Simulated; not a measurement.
# Ni3Sn, LDA: a self-consistent calculation at fixed positions

Program: an electronic-structure code (development build), plane waves with its own PAW datasets. The cell matches entry 1522848 of the Crystallography Open Database, at 1.020 times its volume per atom.

## Input

Lengths are in Å, energies in eV and positions fractional. Keys for the starting density, mixing and convergence are left out.

```yaml
crystal:
  lattice:
    - [0.0, 3.00961618, 3.00961618]
    - [3.00961618, 0.0, 3.00961618]
    - [3.00961618, 3.00961618, 0.0]
  atoms:
    - { symbol: Ni, position: [0.5, 0.5, 0.5] }
    - { symbol: Sn, position: [0.0, 0.0, 0.0] }
    - { symbol: Ni, position: [0.25, 0.25, 0.25] }
    - { symbol: Ni, position: [0.75, 0.75, 0.75] }
kpoints:
  mp_grid: { grid: [5, 5, 5], shift: [0.0, 0.0, 0.0] }
magnetization:
  spin_polarized: false
scf:
  occupations: { method: fermi_dirac }
  lower_state_search: "off"
hamiltonian:
  pseudopotentials: { kind: paw }
  xc: lda
basis:
  ecutwfc: 420
```

## Result

- Free energy: -23199.9927 eV per cell, -5799.9982 eV per atom (its zero depends on the PAW datasets)
- Energy extrapolated to zero smearing: -23199.9225 eV per cell
- Valence electrons: 68
- k-points at the start of the run: 10
- Spin: not polarised

Electrons near each atom are the smooth valence density's integral over a sphere (radii in Å: Ni 1.38, Sn 1.40). The spheres may overlap, only waves up to 11 Å⁻¹ are summed, and the values aren't ionic charges.

| Atom | Electrons |
|---|---|
| Ni 1 | 17.67 |
| Sn 2 | 12.57 |
| Ni 3 | 17.77 |
| Ni 4 | 17.77 |

Long-wave Fourier components of the smooth valence density, as its integral over the cell times exp(-iG·r), in electrons:

| h k l | d, Å | Re | Im |
|---|---|---|---|
| 0 0 1 | 3.475 | -5.38 | 0.00 |
| 0 1 0 | 3.475 | -5.38 | 0.00 |
| 1 0 0 | 3.475 | -5.38 | 0.00 |
| 1 1 1 | 3.475 | -5.38 | 0.00 |
| 0 1 1 | 3.010 | -5.49 | 0.00 |
| 1 0 1 | 3.010 | -5.49 | 0.00 |
| 1 1 0 | 3.010 | -5.49 | 0.00 |
| 0 1 -1 | 2.128 | 38.6 | 0.00 |
| 1 0 -1 | 2.128 | 38.6 | 0.00 |
| 1 1 2 | 2.128 | 38.6 | 0.00 |
| 1 2 1 | 2.128 | 38.6 | 0.00 |
| 1 -1 0 | 2.128 | 38.6 | 0.00 |
| 2 1 1 | 2.128 | 38.6 | 0.00 |
| 1 1 -1 | 1.815 | -5.09 | 0.00 |

This state isn't known to be the ground state.
